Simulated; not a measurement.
# Pt2As, PBE: a self-consistent calculation at fixed positions

Program: an electronic-structure code (development build), plane waves with its own PAW datasets. The cell is a known structure type with other elements put in, at an estimated volume. It was generated, and needn't be a real material.

## Input

Lengths are in Å, energies in eV and positions fractional. Keys for the starting density, mixing and convergence are left out.

```yaml
crystal:
  lattice:
    - [0.0, 0.0, 4.12653]
    - [2.897373, 0.0, 0.0]
    - [1.448687, 4.346584, -2.063265]
  atoms:
    - { symbol: Pt, position: [0.353, 0.647, 0.706] }
    - { symbol: Pt, position: [0.647, 0.353, 0.294] }
    - { symbol: As, position: [0.0, 0.0, 0.0] }
kpoints:
  mp_grid: { grid: [5, 7, 4], shift: [0.5, 0.0, 0.0] }
magnetization:
  spin_polarized: false
scf:
  occupations: { method: fermi_dirac }
  lower_state_search: "off"
hamiltonian:
  pseudopotentials: { kind: paw }
  xc: pbe
basis:
  ecutwfc: 420
```

## Result

- Free energy: -29901.6198 eV per cell, -9967.2066 eV per atom (its zero depends on the PAW datasets)
- Energy extrapolated to zero smearing: -29901.5811 eV per cell
- Valence electrons: 51
- k-points at the start of the run: 71
- Spin: not polarised

Electrons near each atom are the smooth valence density's integral over a sphere (radii in Å: Pt 1.40, As 1.40). The spheres may overlap, only waves up to 11 Å⁻¹ are summed, and the values aren't ionic charges.

| Atom | Electrons |
|---|---|
| Pt 1 | 16.90 |
| Pt 2 | 16.90 |
| As 3 | 13.89 |

Long-wave Fourier components of the smooth valence density, as its integral over the cell times exp(-iG·r), in electrons:

| h k l | d, Å | Re | Im |
|---|---|---|---|
| 0 0 1 | 4.347 | 4.41 | 0.00 |
| 1 0 0 | 3.728 | -4.23 | 0.00 |
| 1 0 -1 | 3.728 | -4.23 | 0.00 |
| 0 1 0 | 2.749 | -2.63 | 0.00 |
| 0 1 1 | 2.749 | -2.63 | 0.00 |
| 1 0 1 | 2.371 | 23.8 | 0.00 |
| 1 0 -2 | 2.371 | 23.8 | 0.00 |
| 1 1 0 | 2.371 | 24.9 | 0.00 |
| 1 -1 -1 | 2.371 | 24.9 | 0.00 |
| 0 0 2 | 2.173 | -4.78 | 0.00 |
| 1 1 -1 | 2.082 | 3.74 | 0.00 |
| 1 -1 0 | 2.082 | 3.74 | 0.00 |
| 1 -1 -2 | 2.082 | 3.74 | 0.00 |
| 1 1 1 | 2.082 | 3.74 | 0.00 |

This state isn't known to be the ground state.
